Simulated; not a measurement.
# Ge2Cr2S2, PBEsol +U: a self-consistent calculation at fixed positions

Program: an electronic-structure code (development build), plane waves with its own PAW datasets. The cell is a known structure type with other elements put in, at an estimated volume. It was generated, and needn't be a real material.

## Input

Lengths are in Å, energies in eV and positions fractional. Keys for the starting density, mixing and convergence are left out.

```yaml
crystal:
  lattice:
    - [3.51399403, 0.0, 0.0]
    - [0.0, 3.51399403, 0.0]
    - [0.0, 0.0, 7.78724447]
  atoms:
    - { symbol: Ge, position: [0.0, 0.0, 0.0], spin: 0.0 }
    - { symbol: Ge, position: [0.5, 0.5, 0.0], spin: 0.0 }
    - { symbol: Cr, position: [0.0, 0.5, 0.277], spin: 2.1 }
    - { symbol: Cr, position: [0.5, 0.0, 0.723], spin: -2.1 }
    - { symbol: S, position: [0.0, 0.5, 0.622], spin: 0.0 }
    - { symbol: S, position: [0.5, 0.0, 0.378], spin: 0.0 }
  symmetry: { detect: false, time_reversal: true }
kpoints:
  mp_grid: { grid: [5, 5, 3], shift: [0.5, 0.5, 0.5] }
magnetization:
  spin_polarized: true
scf:
  occupations: { method: fermi_dirac }
hamiltonian:
  pseudopotentials: { kind: paw }
  xc: pbesol
  hubbard:
    projectors: all-electron-ortho-atomic
    sites: [{ species: Cr, l: d, u: 2.69, j: 0.96 }]
    double_counting: amf
basis:
  ecutwfc: 420
```

## Result

- Free energy: -16976.4335 eV per cell, -2829.4056 eV per atom (its zero depends on the PAW datasets)
- Energy extrapolated to zero smearing: -16976.3941 eV per cell
- Valence electrons: 68
- k-points at the start of the run: 38
- Spin: collinear
- Total spin moment of the cell: about 0.0 μB

Electrons near each atom are the smooth valence density's integral over a sphere (radii in Å: Ge 1.40, Cr 1.40, S 1.32). The spheres may overlap, only waves up to 11 Å⁻¹ are summed, and the values aren't ionic charges. The spin moments are the program's own, from other spheres that don't overlap.

| Atom | Electrons | Spin moment, μB |
|---|---|---|
| Ge 1 | 13.25 | 0.11 |
| Ge 2 | 13.25 | -0.11 |
| Cr 3 | 13.04 | 0.00 |
| Cr 4 | 13.04 | 0.00 |
| S 5 | 5.26 | 0.00 |
| S 6 | 5.26 | 0.00 |

Long-wave Fourier components of the smooth valence density, as its integral over the cell times exp(-iG·r), in electrons:

| h k l | d, Å | Re | Im |
|---|---|---|---|
| 0 0 1 | 7.787 | 14.1 | 0.00 |
| 0 0 2 | 3.894 | 1.88 | 0.00 |
| 0 1 1 | 3.203 | 0.00 | 15.2 |
| 0 1 -1 | 3.203 | 0.00 | -15.2 |
| 1 0 1 | 3.203 | 0.00 | -15.2 |
| 1 0 -1 | 3.203 | 0.00 | 15.2 |
| 0 1 2 | 2.609 | 0.00 | -1.66 |
| 0 1 -2 | 2.609 | 0.00 | 1.66 |
| 1 0 2 | 2.609 | 0.00 | 1.66 |
| 1 0 -2 | 2.609 | 0.00 | -1.66 |
| 0 0 3 | 2.596 | 28.4 | 0.00 |
| 1 1 0 | 2.485 | -2.55 | 0.00 |
| 1 -1 0 | 2.485 | -2.55 | 0.00 |
| 1 1 1 | 2.367 | 21.4 | 0.00 |

This state isn't known to be the ground state.
